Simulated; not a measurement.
# Si2SmPt2, PBE +U: a self-consistent calculation at fixed positions

Program: an electronic-structure code (development build), plane waves with its own PAW datasets. The cell is a known structure type with other elements put in, then strained and with its atoms displaced. It was generated, and needn't be a real material.

## Input

Lengths are in Å, energies in eV and positions fractional. Keys for the starting density, mixing and convergence are left out.

```yaml
crystal:
  lattice:
    - [-0.004372, 4.14308, 0.009807]
    - [4.017828, -0.004372, -0.023564]
    - [2.036938, 2.056781, -5.204765]
  atoms:
    - { symbol: Si, position: [0.349861, 0.397216, 0.268439] }
    - { symbol: Si, position: [0.592648, 0.622393, 0.771661] }
    - { symbol: Sm, position: [0.0003, 0.016544, 0.998695], spin: 5.0 }
    - { symbol: Pt, position: [0.72004, 0.210209, 0.542422] }
    - { symbol: Pt, position: [0.217694, 0.755671, 0.501525] }
kpoints:
  mp_grid: { grid: [5, 5, 4], shift: [0.5, 0.5, 0.0] }
magnetization:
  spin_polarized: true
scf:
  occupations: { method: fermi_dirac }
hamiltonian:
  pseudopotentials: { kind: paw }
  xc: pbe
  hubbard:
    projectors: all-electron-ortho-atomic
    sites: [{ species: Sm, l: f, u_eff: 2.89 }]
basis:
  ecutwfc: 420
```

## Result

- Free energy: -34565.8816 eV per cell, -6913.1763 eV per atom (its zero depends on the PAW datasets)
- Energy extrapolated to zero smearing: -34565.8137 eV per cell
- Valence electrons: 60
- k-points at the start of the run: 51
- Spin: collinear
- Total spin moment of the cell: about 5.8 μB

Electrons near each atom are the smooth valence density's integral over a sphere (radii in Å: Si 1.40, Sm 1.40, Pt 1.40). The spheres may overlap, only waves up to 11 Å⁻¹ are summed, and the values aren't ionic charges. The spin moments are the program's own, from other spheres that don't overlap.

| Atom | Electrons | Spin moment, μB |
|---|---|---|
| Si 1 | 3.86 | 0.00 |
| Si 2 | 3.97 | 0.00 |
| Sm 3 | 13.80 | 5.54 |
| Pt 4 | 17.33 | 0.01 |
| Pt 5 | 17.32 | 0.01 |

Eigenvalues of the Hubbard occupation matrices (spin up; spin down):

- Sm 3 4f: 0.01 0.62 0.98 0.98 0.99 0.99 0.99; 0.00 0.00 0.00 0.00 0.00 0.00 0.01

Long-wave Fourier components of the smooth valence density, as its integral over the cell times exp(-iG·r), in electrons:

| h k l | d, Å | Re | Im |
|---|---|---|---|
| 0 0 1 | 5.198 | -16.8 | 4.21 |
| 1 0 0 | 3.855 | 8.27 | -0.48 |
| 1 0 1 | 3.842 | 4.57 | -0.29 |
| 0 1 1 | 3.762 | 7.84 | -0.57 |
| 0 1 0 | 3.733 | 11.4 | -0.53 |
| 1 -1 0 | 2.887 | -10.5 | -0.48 |
| 1 1 1 | 2.881 | -10.4 | -4.30 |
| 1 0 -1 | 2.664 | 10.9 | 0.99 |
| 1 0 2 | 2.652 | 13.7 | -0.37 |
| 0 1 2 | 2.639 | 6.38 | -0.63 |
| 0 1 -1 | 2.609 | 3.38 | -2.04 |
| 0 0 2 | 2.599 | 23.4 | -4.44 |
| 1 -1 -1 | 2.537 | 24.8 | 4.70 |
| 1 1 2 | 2.525 | 25.0 | -0.11 |

This state isn't known to be the ground state. An open f shell has many self-consistent states, and a run often ends in a higher one.
